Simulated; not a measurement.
# Tl2Se4Al2, r2SCAN: a self-consistent calculation at fixed positions

Program: an electronic-structure code (development build), plane waves with its own PAW datasets. The cell is strained, with displaced atoms. It was generated, and needn't be a real material.

## Input

Lengths are in Å, energies in eV and positions fractional. Keys for the starting density, mixing and convergence are left out.

```yaml
crystal:
  lattice:
    - [0.21, -0.130868, 6.226127]
    - [4.364054, -4.002628, 3.332162]
    - [3.935654, 3.784228, -3.0622]
  atoms:
    - { symbol: Tl, position: [0.265071, 0.97428, 0.986319] }
    - { symbol: Tl, position: [0.747652, 0.998234, 0.013354] }
    - { symbol: Se, position: [0.67101, 0.506754, 0.835678] }
    - { symbol: Se, position: [0.156839, 0.176234, 0.493489] }
    - { symbol: Se, position: [0.3242, 0.513539, 0.148652] }
    - { symbol: Se, position: [0.843514, 0.824763, 0.50362] }
    - { symbol: Al, position: [0.761124, 0.481489, 0.519197] }
    - { symbol: Al, position: [0.238108, 0.506142, 0.500724] }
kpoints:
  mp_grid: { grid: [4, 3, 4], shift: [0.0, 0.5, 0.0] }
magnetization:
  spin_polarized: false
scf:
  occupations: { method: gaussian, width: 0.1697 }
  lower_state_search: "off"
hamiltonian:
  pseudopotentials: { kind: paw }
  xc: r2scan
basis:
  ecutwfc: 500
```

## Result

- Free energy: -45916.7578 eV per cell, -5739.5947 eV per atom (its zero depends on the PAW datasets)
- Energy extrapolated to zero smearing: -45916.7578 eV per cell
- Valence electrons: 96
- k-points at the start of the run: 26
- Spin: not polarised

Electrons near each atom are the smooth valence density's integral over a sphere (radii in Å: Tl 1.40, Se 1.40, Al 1.40). The spheres may overlap, only waves up to 11 Å⁻¹ are summed, and the values aren't ionic charges.

| Atom | Electrons |
|---|---|
| Tl 1 | 11.22 |
| Tl 2 | 11.21 |
| Se 3 | 15.18 |
| Se 4 | 15.16 |
| Se 5 | 15.08 |
| Se 6 | 15.15 |
| Al 7 | 2.29 |
| Al 8 | 2.18 |

Long-wave Fourier components of the smooth valence density, as the integral over the cell of the density times exp(-iG·r), in electrons:

| h k l | d, Å | Re | Im |
|---|---|---|---|
| 0 1 0 | 5.769 | 1.86 | 3.46 |
| 0 0 1 | 5.473 | 4.77 | 0.73 |
| 1 1 0 | 5.130 | 0.05 | -0.58 |
| 1 1 -1 | 4.919 | 0.21 | 0.99 |
| 1 0 -1 | 4.822 | -4.03 | -0.20 |
| 1 0 0 | 4.728 | 1.61 | -0.17 |
| 0 1 1 | 4.138 | -6.09 | 1.60 |
| 0 1 -1 | 3.821 | -5.65 | 3.30 |
| 1 2 0 | 3.308 | -33.6 | 1.72 |
| 1 2 -1 | 3.166 | 32.8 | -1.96 |
| 1 1 1 | 3.140 | 34.6 | 0.14 |
| 2 1 -1 | 3.106 | 29.6 | -2.39 |
| 1 -1 -1 | 3.089 | -36.3 | 0.19 |
| 1 0 -2 | 3.042 | 29.9 | -1.95 |

This state isn't known to be the ground state.
